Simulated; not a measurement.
# S4Zr4Cs4, PBE: a self-consistent calculation at fixed positions

Program: an electronic-structure code (development build), plane waves with its own PAW datasets. The cell is disordered. It was generated, and needn't be a real material.

## Input

Lengths are in Å, energies in eV and positions fractional. Keys for the starting density, mixing and convergence are left out.

```yaml
crystal:
  lattice:
    - [6.780167, 0.706822, 0.290585]
    - [-0.067137, 6.816825, -0.844148]
    - [1.068366, -0.143898, 7.657465]
  atoms:
    - { symbol: S, position: [0.946425, 0.222264, 0.039617] }
    - { symbol: S, position: [0.608523, 0.460056, 0.548391] }
    - { symbol: S, position: [0.065121, 0.573942, 0.686196] }
    - { symbol: S, position: [0.364417, 0.159061, 0.583495] }
    - { symbol: Zr, position: [0.241956, 0.40848, 0.910517] }
    - { symbol: Zr, position: [0.737675, 0.374034, 0.829044] }
    - { symbol: Zr, position: [0.82573, 0.778606, 0.079654] }
    - { symbol: Zr, position: [0.895946, 0.659593, 0.424582] }
    - { symbol: Cs, position: [0.515982, 0.208592, 0.198794] }
    - { symbol: Cs, position: [0.27331, 0.893246, 0.877481] }
    - { symbol: Cs, position: [0.381876, 0.748492, 0.379111] }
    - { symbol: Cs, position: [0.970892, 0.163036, 0.412125] }
kpoints:
  mp_grid: { grid: [3, 3, 3], shift: [0.0, 0.0, 0.5] }
magnetization:
  spin_polarized: false
scf:
  occupations: { method: fermi_dirac }
  lower_state_search: "off"
hamiltonian:
  pseudopotentials: { kind: paw }
  xc: pbe
basis:
  ecutwfc: 420
```

## Result

- Free energy: -43025.3116 eV per cell, -3585.4426 eV per atom (its zero depends on the PAW datasets)
- Energy extrapolated to zero smearing: -43025.0864 eV per cell
- Valence electrons: 108
- k-points at the start of the run: 14
- Spin: not polarised

Electrons near each atom are the smooth valence density's integral over a sphere (radii in Å: S 1.32, Zr 1.40, Cs 1.40). The spheres may overlap, only waves up to 11 Å⁻¹ are summed, and the values aren't ionic charges.

| Atom | Electrons |
|---|---|
| S 1 | 5.42 |
| S 2 | 5.41 |
| S 3 | 5.36 |
| S 4 | 5.30 |
| Zr 5 | 9.91 |
| Zr 6 | 9.92 |
| Zr 7 | 9.92 |
| Zr 8 | 9.96 |
| Cs 9 | 6.77 |
| Cs 10 | 6.77 |
| Cs 11 | 6.77 |
| Cs 12 | 6.78 |

Long-wave Fourier components of the smooth valence density, as its integral over the cell times exp(-iG·r), in electrons:

| h k l | d, Å | Re | Im |
|---|---|---|---|
| 0 0 1 | 7.512 | 3.05 | 2.05 |
| 0 1 0 | 6.754 | -14.5 | -3.91 |
| 1 0 0 | 6.669 | 8.32 | 4.53 |
| 1 0 1 | 5.546 | 10.9 | -1.31 |
| 0 1 -1 | 5.478 | -7.20 | 6.21 |
| 1 1 0 | 5.047 | -5.27 | 0.32 |
| 0 1 1 | 4.665 | 10.2 | -16.9 |
| 1 0 -1 | 4.569 | -6.44 | 0.21 |
| 1 -1 0 | 4.492 | -0.97 | -13.3 |
| 1 -1 1 | 4.333 | 6.61 | -0.41 |
| 1 1 1 | 4.241 | 3.94 | 9.61 |
| 1 1 -1 | 4.140 | -5.05 | 1.56 |
| 0 0 2 | 3.756 | 11.8 | 13.0 |
| 1 0 2 | 3.581 | 14.4 | 4.81 |

This state isn't known to be the ground state.
